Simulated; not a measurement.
# Ge4Ru2Tb4, PBE: a self-consistent calculation at fixed positions

Program: an electronic-structure code (development build), plane waves with its own PAW datasets. The cell is strained, with displaced atoms. It was generated, and needn't be a real material.

## Input

Lengths are in Å, energies in eV and positions fractional. Keys for the starting density, mixing and convergence are left out.

```yaml
crystal:
  lattice:
    - [-0.002318, 4.275884, -0.005005]
    - [5.404634, -2.140866, 0.004381]
    - [-0.546718, 2.148729, -8.924124]
  atoms:
    - { symbol: Ge, position: [0.111477, 0.225199, 0.94479] }
    - { symbol: Ge, position: [0.859433, 0.766129, 0.055252] }
    - { symbol: Ru, position: [0.757029, 0.428361, 0.870285] }
    - { symbol: Ru, position: [0.215685, 0.567751, 0.132416] }
    - { symbol: Tb, position: [0.322255, 0.239949, 0.594401] }
    - { symbol: Tb, position: [0.672298, 0.74464, 0.385761] }
    - { symbol: Tb, position: [0.517943, 0.794576, 0.8195] }
    - { symbol: Tb, position: [0.4997, 0.175848, 0.17735] }
    - { symbol: Ge, position: [0.00062, 0.67697, 0.625374] }
    - { symbol: Ge, position: [0.026145, 0.359285, 0.361014] }
kpoints:
  mp_grid: { grid: [5, 4, 2], shift: [0.0, 0.5, 0.5] }
magnetization:
  spin_polarized: false
scf:
  occupations: { method: fermi_dirac }
  lower_state_search: "off"
hamiltonian:
  pseudopotentials: { kind: paw }
  xc: pbe
basis:
  ecutwfc: 420
```

## Result

- Free energy: -68698.4186 eV per cell, -6869.8419 eV per atom (its zero depends on the PAW datasets)
- Energy extrapolated to zero smearing: -68696.8217 eV per cell
- Valence electrons: 164
- k-points at the start of the run: 20
- Spin: not polarised

Electrons near each atom are the smooth valence density's integral over a sphere (radii in Å: Ge 1.40, Ru 1.40, Tb 1.40). The spheres may overlap, only waves up to 11 Å⁻¹ are summed, and the values aren't ionic charges.

| Atom | Electrons |
|---|---|
| Ge 1 | 13.26 |
| Ge 2 | 13.32 |
| Ru 3 | 15.28 |
| Ru 4 | 15.34 |
| Tb 5 | 16.89 |
| Tb 6 | 16.91 |
| Tb 7 | 17.01 |
| Tb 8 | 16.97 |
| Ge 9 | 13.12 |
| Ge 10 | 13.23 |

Long-wave Fourier components of the smooth valence density, as its integral over the cell times exp(-iG·r), in electrons:

| h k l | d, Å | Re | Im |
|---|---|---|---|
| 0 0 1 | 8.921 | 14.8 | -2.55 |
| 0 1 0 | 5.393 | -22.9 | 2.43 |
| 0 1 -1 | 4.746 | 5.37 | -1.56 |
| 0 1 1 | 4.495 | -5.51 | 0.57 |
| 0 0 2 | 4.461 | 2.70 | 0.43 |
| 1 -1 1 | 3.902 | 0.64 | 6.16 |
| 1 0 0 | 3.896 | 0.36 | 1.17 |
| 1 0 1 | 3.862 | 0.13 | 3.92 |
| 1 -1 0 | 3.861 | 10.4 | 0.38 |
| 0 1 -2 | 3.546 | 2.64 | 1.81 |
| 1 -1 2 | 3.344 | -13.1 | 0.64 |
| 0 1 2 | 3.338 | -3.85 | -7.08 |
| 1 0 -1 | 3.336 | -0.84 | 4.88 |
| 1 0 2 | 3.273 | -10.5 | -3.54 |

This state isn't known to be the ground state.
